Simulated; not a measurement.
# CsHgBr3, PBE: a self-consistent calculation at fixed positions

Program: an electronic-structure code (development build), plane waves with its own PAW datasets. The cell is strained, with displaced atoms. It was generated, and needn't be a real material.

## Input

Lengths are in Å, energies in eV and positions fractional. Keys for the starting density, mixing and convergence are left out.

```yaml
crystal:
  lattice:
    - [5.814526, -0.006549, -0.024444]
    - [-0.006549, 5.903843, 0.004031]
    - [-0.024444, 0.004031, 5.782707]
  atoms:
    - { symbol: Cs, position: [0.03052, 0.996485, 0.971398] }
    - { symbol: Hg, position: [0.497803, 0.465588, 0.514307] }
    - { symbol: Br, position: [0.032584, 0.57985, 0.494499] }
    - { symbol: Br, position: [0.494224, 0.00323, 0.500145] }
    - { symbol: Br, position: [0.495455, 0.51651, 0.987577] }
kpoints:
  mp_grid: { grid: [3, 3, 3], shift: [0.5, 0.5, 0.0] }
magnetization:
  spin_polarized: false
scf:
  occupations: { method: fermi_dirac }
  lower_state_search: "off"
hamiltonian:
  pseudopotentials: { kind: paw }
  xc: pbe
basis:
  ecutwfc: 420
```

## Result

- Free energy: -27838.6004 eV per cell, -5567.7201 eV per atom (its zero depends on the PAW datasets)
- Energy extrapolated to zero smearing: -27838.5957 eV per cell
- Valence electrons: 50
- k-points at the start of the run: 14
- Spin: not polarised

Electrons near each atom are the smooth valence density's integral over a sphere (radii in Å: Cs 1.40, Hg 1.40, Br 1.40). The spheres may overlap, only waves up to 11 Å⁻¹ are summed, and the values aren't ionic charges.

| Atom | Electrons |
|---|---|
| Cs 1 | 6.67 |
| Hg 2 | 18.36 |
| Br 3 | 6.01 |
| Br 4 | 6.01 |
| Br 5 | 6.01 |

Long-wave Fourier components of the smooth valence density, as its integral over the cell times exp(-iG·r), in electrons:

| h k l | d, Å | Re | Im |
|---|---|---|---|
| 0 1 0 | 5.904 | -15.4 | -0.39 |
| 1 0 0 | 5.814 | -16.7 | -2.97 |
| 0 0 1 | 5.782 | -16.5 | 2.94 |
| 1 -1 0 | 4.147 | 15.3 | -5.11 |
| 1 1 0 | 4.138 | 16.2 | 5.19 |
| 0 1 1 | 4.134 | 14.9 | 1.13 |
| 0 1 -1 | 4.128 | 14.3 | 2.50 |
| 1 0 -1 | 4.117 | 15.3 | 1.28 |
| 1 0 1 | 4.083 | 15.5 | -0.79 |
| 1 -1 -1 | 3.381 | 0.24 | 1.40 |
| 1 1 -1 | 3.373 | 0.04 | -8.40 |
| 1 -1 1 | 3.359 | 0.79 | 5.84 |
| 1 1 1 | 3.357 | -0.15 | -3.96 |
| 0 2 0 | 2.952 | 21.0 | 2.32 |

This state isn't known to be the ground state.
